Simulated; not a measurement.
# Sr2MnO4, PBE +U: a self-consistent calculation at fixed positions

Program: an electronic-structure code (development build), plane waves with its own PAW datasets. The cell is strained, with displaced atoms. It was generated, and needn't be a real material.

## Input

Lengths are in Å, energies in eV and positions fractional. Keys for the starting density, mixing and convergence are left out.

```yaml
crystal:
  lattice:
    - [-0.011565, 3.706404, 1.7e-05]
    - [3.714299, -0.011565, -0.033408]
    - [1.906486, 1.847391, -6.136136]
  atoms:
    - { symbol: Sr, position: [0.355978, 0.346267, 0.271623] }
    - { symbol: Sr, position: [0.638181, 0.67405, 0.692881] }
    - { symbol: Mn, position: [0.005126, 0.984613, 0.993772] }
    - { symbol: O, position: [0.462572, 0.994486, 0.014743] }
    - { symbol: O, position: [0.984609, 0.490143, 0.000754] }
    - { symbol: O, position: [0.151805, 0.150246, 0.679153] }
    - { symbol: O, position: [0.820817, 0.857514, 0.328693] }
kpoints:
  mp_grid: { grid: [5, 5, 3], shift: [0.5, 0.0, 0.0] }
magnetization:
  spin_polarized: true
scf:
  occupations: { method: fermi_dirac }
hamiltonian:
  pseudopotentials: { kind: paw }
  xc: pbe
  hubbard:
    projectors: all-electron-ortho-atomic
    sites: [{ species: Mn, l: d, u_eff: 1.67 }]
basis:
  ecutwfc: 420
```

## Result

- Free energy: -13262.3331 eV per cell, -1894.6190 eV per atom (its zero depends on the PAW datasets)
- Energy extrapolated to zero smearing: -13262.3316 eV per cell
- Valence electrons: 59
- k-points at the start of the run: 38
- Spin: collinear
- Total spin moment of the cell: about 3.0 μB

Electrons near each atom are the smooth valence density's integral over a sphere (radii in Å: Sr 1.40, Mn 1.40, O 0.95). The spheres may overlap, only waves up to 11 Å⁻¹ are summed, and the values aren't ionic charges. The spin moments are the program's own, from other spheres that don't overlap.

| Atom | Electrons | Spin moment, μB |
|---|---|---|
| Sr 1 | 8.27 | 0.01 |
| Sr 2 | 8.25 | 0.00 |
| Mn 3 | 16.10 | 2.27 |
| O 4 | 5.83 | 0.08 |
| O 5 | 5.81 | 0.08 |
| O 6 | 5.67 | 0.02 |
| O 7 | 5.68 | -0.01 |

Eigenvalues of the Hubbard occupation matrices (spin up; spin down):

- Mn 3 3d: 0.44 0.50 0.99 0.99 0.99; 0.18 0.19 0.20 0.32 0.35

Long-wave Fourier components of the smooth valence density, as its integral over the cell times exp(-iG·r), in electrons:

| h k l | d, Å | Re | Im |
|---|---|---|---|
| 0 0 1 | 6.119 | 15.6 | -0.37 |
| 0 1 1 | 3.572 | 7.42 | 0.34 |
| 1 0 1 | 3.547 | 9.88 | -0.72 |
| 1 0 0 | 3.547 | 9.16 | -0.74 |
| 0 1 0 | 3.536 | 11.3 | 1.18 |
| 0 0 2 | 3.059 | 5.57 | -1.64 |
| 0 1 2 | 2.771 | 8.08 | 2.63 |
| 1 0 2 | 2.743 | 8.58 | 2.13 |
| 1 0 -1 | 2.743 | 8.85 | -3.30 |
| 0 1 -1 | 2.722 | 8.95 | -0.58 |
| 1 -1 0 | 2.632 | 17.1 | -0.66 |
| 1 1 1 | 2.615 | 17.2 | 0.42 |
| 1 -1 -1 | 2.429 | -3.78 | -3.33 |
| 1 1 2 | 2.416 | -3.90 | 0.12 |

This state isn't known to be the ground state.
